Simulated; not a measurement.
# OTl, r2SCAN: a self-consistent calculation at fixed positions

Program: an electronic-structure code (development build), plane waves with its own PAW datasets. The system is an isolated atom, molecule or cluster in a periodic box.

## Input

Lengths are in Å, energies in eV and positions fractional. Keys for the starting density, mixing and convergence are left out.

```yaml
crystal:
  lattice:
    - [10.980039, 0.0, 0.0]
    - [0.0, 12.989537, 0.0]
    - [0.0, 0.0, 13.194809]
  atoms:
    - { symbol: O, position: [0.6319, 0.74014, 0.015487] }
    - { symbol: Tl, position: [0.469403, 0.845587, 0.892234] }
kpoints:
  mp_grid: { grid: [1, 1, 1], shift: [0.0, 0.0, 0.0] }
magnetization:
  spin_polarized: false
scf:
  occupations: { method: fermi_dirac, width: 0.0985 }
  lower_state_search: "off"
hamiltonian:
  pseudopotentials: { kind: paw }
  xc: r2scan
basis:
  ecutwfc: 500
```

## Result

- Free energy: -12021.2982 eV per cell, -6010.6491 eV per atom (its zero depends on the PAW datasets)
- Energy extrapolated to zero smearing: -12021.1766 eV per cell
- Valence electrons: 19
- k-points at the start of the run: 1
- Spin: not polarised

Electrons near each atom are the smooth valence density's integral over a sphere (radii in Å: O 0.95, Tl 1.40). The spheres may overlap, only waves up to 11 Å⁻¹ are summed, and the values aren't ionic charges.

| Atom | Electrons |
|---|---|
| O 1 | 5.25 |
| Tl 2 | 11.07 |

Long-wave Fourier components of the smooth valence density, as its integral over the cell times exp(-iG·r), in electrons:

| h k l | d, Å | Re | Im |
|---|---|---|---|
| 0 0 1 | 13.195 | 15.7 | 6.92 |
| 0 1 0 | 12.989 | 6.40 | 16.3 |
| 1 0 0 | 10.980 | -15.9 | 2.39 |
| 0 1 1 | 9.257 | -0.67 | 17.9 |
| 0 1 -1 | 9.257 | 10.1 | 9.48 |
| 1 0 1 | 8.440 | -11.0 | -3.79 |
| 1 0 -1 | 8.440 | -14.8 | 9.49 |
| 1 1 0 | 8.386 | -8.85 | -15.0 |
| 1 -1 0 | 8.386 | -3.34 | 11.9 |
| 1 1 1 | 7.077 | -1.63 | -14.6 |
| 1 1 -1 | 7.077 | -13.6 | -9.91 |
| 1 -1 1 | 7.077 | -5.87 | 4.36 |
| 1 -1 -1 | 7.077 | 3.01 | 15.3 |
| 0 0 2 | 6.597 | 8.16 | 9.48 |

This state isn't known to be the ground state.
